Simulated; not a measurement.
# AuCl, PBE0: a self-consistent calculation at fixed positions

Program: an electronic-structure code (development build), plane waves with its own PAW datasets. The cell is a known structure type with other elements put in, then strained and with its atoms displaced. It was generated, and needn't be a real material.

## Input

Lengths are in Å, energies in eV and positions fractional. Keys for the starting density, mixing and convergence are left out.

```yaml
crystal:
  lattice:
    - [0.059513, 2.742361, 2.754184]
    - [2.769506, 0.01694, 2.796757]
    - [2.798147, 2.813576, -0.011702]
  atoms:
    - { symbol: Au, position: [0.016865, 0.021466, 0.944798] }
    - { symbol: Cl, position: [0.488544, 0.536454, 0.486905] }
kpoints:
  mp_grid: { grid: [4, 3, 3], shift: [0, 0, 0] }
magnetization:
  spin_polarized: false
scf:
  occupations: { method: fermi_dirac, width: 0.0335 }
hamiltonian:
  pseudopotentials: { kind: paw }
  xc: pbe0
basis:
  ecutwfc: 420
```

## Result

The hybrid ran on the mesh above. Its free energy and density were then corrected to a 6×6×6 mesh, by adding the change that a PBE run showed between the two meshes.

- Free energy: -14229.3533 eV per cell, -7114.6767 eV per atom (its zero depends on the PAW datasets)
- Valence electrons: 26
- k-points at the start of the run: 19
- Spin: not polarised

Electrons near each atom are the smooth valence density's integral over a sphere (radii in Å: Au 1.40, Cl 1.28). The spheres may overlap, only waves up to 11 Å⁻¹ are summed, and the values aren't ionic charges.

| Atom | Electrons |
|---|---|
| Au 1 | 17.64 |
| Cl 2 | 6.21 |

Long-wave Fourier components of the smooth valence density, as the integral over the cell of the density times exp(-iG·r), in electrons:

| h k l | d, Å | Re | Im |
|---|---|---|---|
| 0 0 1 | 3.239 | 7.95 | 3.95 |
| 1 1 1 | 3.221 | 8.60 | 1.61 |
| 0 1 0 | 3.194 | 8.61 | -0.81 |
| 1 0 0 | 3.130 | 8.46 | -1.56 |
| 1 1 0 | 2.781 | 13.7 | -3.11 |
| 1 0 1 | 2.768 | 13.7 | 3.09 |
| 0 1 1 | 2.753 | 13.7 | 1.87 |
| 1 1 2 | 1.984 | 7.72 | 3.12 |
| 0 1 -1 | 1.982 | 7.53 | -3.68 |
| 1 2 1 | 1.968 | 8.23 | -0.58 |
| 1 0 -1 | 1.945 | 7.40 | -3.02 |
| 2 1 1 | 1.943 | 8.06 | 0.00 |
| 1 -1 0 | 1.921 | 7.83 | 0.54 |
| 1 0 2 | 1.691 | 3.72 | 2.74 |

This state isn't known to be the ground state.
